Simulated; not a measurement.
# Si2Cu4P2S8, r2SCAN: a self-consistent calculation at fixed positions

Program: an electronic-structure code (development build), plane waves with its own PAW datasets. The cell is a known structure type with other elements put in, at an estimated volume. It was generated, and needn't be a real material.

## Input

Lengths are in Å, energies in eV and positions fractional. Keys for the starting density, mixing and convergence are left out.

```yaml
crystal:
  lattice:
    - [7.643264, 0.0, 0.0]
    - [0.0, 6.532286, 0.0]
    - [0.0, 0.0, 6.25358]
  atoms:
    - { symbol: Si, position: [0.0, 0.3233, 0.0018] }
    - { symbol: Si, position: [0.5, 0.6767, 0.5018] }
    - { symbol: Cu, position: [0.25326, 0.17867, 0.4933] }
    - { symbol: Cu, position: [0.24674, 0.82133, 0.9933] }
    - { symbol: Cu, position: [0.74674, 0.17867, 0.4933] }
    - { symbol: Cu, position: [0.75326, 0.82133, 0.9933] }
    - { symbol: P, position: [0.0, 0.6538, 0.505] }
    - { symbol: P, position: [0.5, 0.3462, 0.005] }
    - { symbol: S, position: [0.23096, 0.16073, 0.12308] }
    - { symbol: S, position: [0.26904, 0.83927, 0.62308] }
    - { symbol: S, position: [0.76904, 0.16073, 0.12308] }
    - { symbol: S, position: [0.73096, 0.83927, 0.62308] }
    - { symbol: S, position: [0.0, 0.30609, 0.65144] }
    - { symbol: S, position: [0.5, 0.69391, 0.15144] }
    - { symbol: S, position: [0.0, 0.64227, 0.1092] }
    - { symbol: S, position: [0.5, 0.35773, 0.6092] }
kpoints:
  mp_grid: { grid: [3, 3, 3], shift: [0.0, 0.0, 0.5] }
magnetization:
  spin_polarized: false
scf:
  occupations: { method: fermi_dirac }
  lower_state_search: "off"
hamiltonian:
  pseudopotentials: { kind: paw }
  xc: r2scan
basis:
  ecutwfc: 500
```

## Result

- Free energy: -36570.0461 eV per cell, -2285.6279 eV per atom (its zero depends on the PAW datasets)
- Energy extrapolated to zero smearing: -36569.9412 eV per cell
- Valence electrons: 142
- k-points at the start of the run: 8
- Spin: not polarised

Electrons near each atom are the smooth valence density's integral over a sphere (radii in Å: Si 1.40, Cu 1.40, P 1.39, S 1.32). The spheres may overlap, only waves up to 11 Å⁻¹ are summed, and the values aren't ionic charges.

| Atom | Electrons |
|---|---|
| Si 1 | 3.80 |
| Si 2 | 3.80 |
| Cu 3 | 18.63 |
| Cu 4 | 18.63 |
| Cu 5 | 18.63 |
| Cu 6 | 18.63 |
| P 7 | 4.14 |
| P 8 | 4.14 |
| S 9 | 5.44 |
| S 10 | 5.44 |
| S 11 | 5.44 |
| S 12 | 5.44 |
| S 13 | 5.46 |
| S 14 | 5.46 |
| S 15 | 5.46 |
| S 16 | 5.46 |

Long-wave Fourier components of the smooth valence density, as its integral over the cell times exp(-iG·r), in electrons:

| h k l | d, Å | Re | Im |
|---|---|---|---|
| 0 1 0 | 6.532 | 24.7 | 0.00 |
| 1 1 0 | 4.966 | 0.00 | -0.74 |
| 1 -1 0 | 4.966 | 0.00 | 0.74 |
| 1 0 1 | 4.840 | 2.72 | 0.33 |
| 1 0 -1 | 4.840 | 2.72 | -0.33 |
| 0 1 1 | 4.517 | -2.15 | 50.7 |
| 0 1 -1 | 4.517 | 2.15 | 50.7 |
| 1 1 1 | 3.889 | 0.57 | 0.13 |
| 1 1 -1 | 3.889 | 0.57 | -0.13 |
| 1 -1 1 | 3.889 | 0.57 | 0.13 |
| 1 -1 -1 | 3.889 | 0.57 | -0.13 |
| 2 0 0 | 3.822 | -55.1 | 0.00 |
| 2 1 0 | 3.299 | -41.6 | 0.00 |
| 2 -1 0 | 3.299 | -41.6 | 0.00 |

This state isn't known to be the ground state.
